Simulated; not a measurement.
# K2LiAlF6, a composed functional: a self-consistent calculation at fixed positions

Program: an electronic-structure code (development build), plane waves with its own PAW datasets. The cell is strained, with displaced atoms. It was generated, and needn't be a real material.

## Input

Lengths are in Å, energies in eV and positions fractional. Keys for the starting density, mixing and convergence are left out.

```yaml
crystal:
  lattice:
    - [-0.018437, 3.874963, 3.850663]
    - [3.848676, -0.017412, 3.849638]
    - [3.856696, 3.881958, -0.025432]
  atoms:
    - { symbol: K, position: [0.256808, 0.236625, 0.24824] }
    - { symbol: K, position: [0.740516, 0.752253, 0.766938] }
    - { symbol: Li, position: [0.501879, 0.498901, 0.505628] }
    - { symbol: Al, position: [0.996223, 0.003902, 0.996098] }
    - { symbol: F, position: [0.770805, 0.220108, 0.244688] }
    - { symbol: F, position: [0.216455, 0.773629, 0.232376] }
    - { symbol: F, position: [0.223766, 0.770131, 0.760151] }
    - { symbol: F, position: [0.770709, 0.229086, 0.76032] }
    - { symbol: F, position: [0.23064, 0.238898, 0.760963] }
    - { symbol: F, position: [0.780143, 0.768823, 0.23019] }
kpoints:
  mp_grid: { grid: [4, 4, 4], shift: [0.0, 0.0, 0.0] }
magnetization:
  spin_polarized: false
scf:
  occupations: { method: fermi_dirac }
  lower_state_search: "off"
hamiltonian:
  pseudopotentials: { kind: paw }
  xc: { exchange: rpbe, correlation: none }
basis:
  ecutwfc: 420
```

## Result

- Free energy: -8598.2341 eV per cell, -859.8234 eV per atom (its zero depends on the PAW datasets)
- Energy extrapolated to zero smearing: -8598.2341 eV per cell
- Valence electrons: 66
- k-points at the start of the run: 36
- Spin: not polarised

Electrons near each atom are the smooth valence density's integral over a sphere (radii in Å: K 1.40, Li 1.40, Al 1.40, F 0.96). The spheres may overlap, only waves up to 11 Å⁻¹ are summed, and the values aren't ionic charges.

| Atom | Electrons |
|---|---|
| K 1 | 7.90 |
| K 2 | 7.90 |
| Li 3 | 3.16 |
| Al 4 | 5.09 |
| F 5 | 6.80 |
| F 6 | 6.81 |
| F 7 | 6.80 |
| F 8 | 6.81 |
| F 9 | 6.80 |
| F 10 | 6.82 |

Long-wave Fourier components of the smooth valence density, as its integral over the cell times exp(-iG·r), in electrons:

| h k l | d, Å | Re | Im |
|---|---|---|---|
| 0 0 1 | 4.485 | 2.74 | 0.10 |
| 1 0 0 | 4.474 | 4.33 | 0.09 |
| 0 1 0 | 4.472 | 4.61 | 0.01 |
| 1 1 1 | 4.446 | 2.41 | 0.15 |
| 1 0 1 | 3.887 | 3.32 | -0.38 |
| 1 1 0 | 3.863 | 3.35 | 1.14 |
| 0 1 1 | 3.862 | 3.28 | 0.13 |
| 0 1 -1 | 2.749 | 1.15 | 2.19 |
| 1 -1 0 | 2.743 | 1.70 | -0.72 |
| 1 0 -1 | 2.740 | 1.21 | 1.05 |
| 1 1 2 | 2.736 | 0.96 | -1.62 |
| 2 1 1 | 2.731 | 1.68 | 0.17 |
| 1 2 1 | 2.722 | 1.25 | 0.62 |
| 1 -1 1 | 2.346 | -2.80 | -0.21 |

This state isn't known to be the ground state.
